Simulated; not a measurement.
# RuNaO2, a composed functional: a self-consistent calculation at fixed positions

Program: an electronic-structure code (development build), plane waves with its own PAW datasets. The cell is strained, with displaced atoms. It was generated, and needn't be a real material.

## Input

Lengths are in Å, energies in eV and positions fractional. Keys for the starting density, mixing and convergence are left out.

```yaml
crystal:
  lattice:
    - [1.531282, 2.654411, 0.067152]
    - [-1.500074, 2.636393, 0.030507]
    - [0.056341, -1.660902, 5.46449]
  atoms:
    - { symbol: Ru, position: [0.49755, 0.526473, 0.515879] }
    - { symbol: Na, position: [0.968311, 0.010281, 0.985483] }
    - { symbol: O, position: [0.207216, 0.23018, 0.70868] }
    - { symbol: O, position: [0.775073, 0.746375, 0.284785] }
kpoints:
  mp_grid: { grid: [7, 7, 4], shift: [0.5, 0.0, 0.0] }
magnetization:
  spin_polarized: false
scf:
  occupations: { method: fermi_dirac, width: 0.0168 }
  lower_state_search: "off"
hamiltonian:
  pseudopotentials: { kind: paw }
  xc: { exchange: rpbe, correlation: vwn5 }
basis:
  ecutwfc: 420
```

## Result

- Free energy: -8589.6722 eV per cell, -2147.4181 eV per atom (its zero depends on the PAW datasets)
- Energy extrapolated to zero smearing: -8589.6685 eV per cell
- Valence electrons: 37
- k-points at the start of the run: 99
- Spin: not polarised

Electrons near each atom are the smooth valence density's integral over a sphere (radii in Å: Ru 1.40, Na 1.40, O 0.95). The spheres may overlap, only waves up to 11 Å⁻¹ are summed, and the values aren't ionic charges.

| Atom | Electrons |
|---|---|
| Ru 1 | 15.36 |
| Na 2 | 8.51 |
| O 3 | 5.79 |
| O 4 | 5.68 |

Long-wave Fourier components of the smooth valence density, as the integral over the cell of the density times exp(-iG·r), in electrons:

| h k l | d, Å | Re | Im |
|---|---|---|---|
| 0 0 1 | 5.493 | -8.08 | 1.97 |
| 0 0 2 | 2.747 | 7.36 | -0.91 |
| 1 0 0 | 2.625 | -0.55 | 1.21 |
| 1 1 -1 | 2.596 | -2.32 | 0.66 |
| 0 1 0 | 2.583 | -1.58 | 0.99 |
| 1 1 0 | 2.545 | 6.57 | -1.41 |
| 0 1 -1 | 2.496 | 6.35 | -1.90 |
| 1 0 -1 | 2.488 | 6.21 | 1.31 |
| 1 0 1 | 2.265 | 19.0 | 1.54 |
| 0 1 1 | 2.207 | 18.9 | -1.04 |
| 1 1 -2 | 2.189 | 19.0 | 0.66 |
| 1 1 1 | 2.100 | 2.27 | 3.28 |
| 0 1 -2 | 2.052 | 1.69 | -1.43 |
| 1 0 -2 | 2.023 | 1.07 | -1.16 |

This state isn't known to be the ground state.
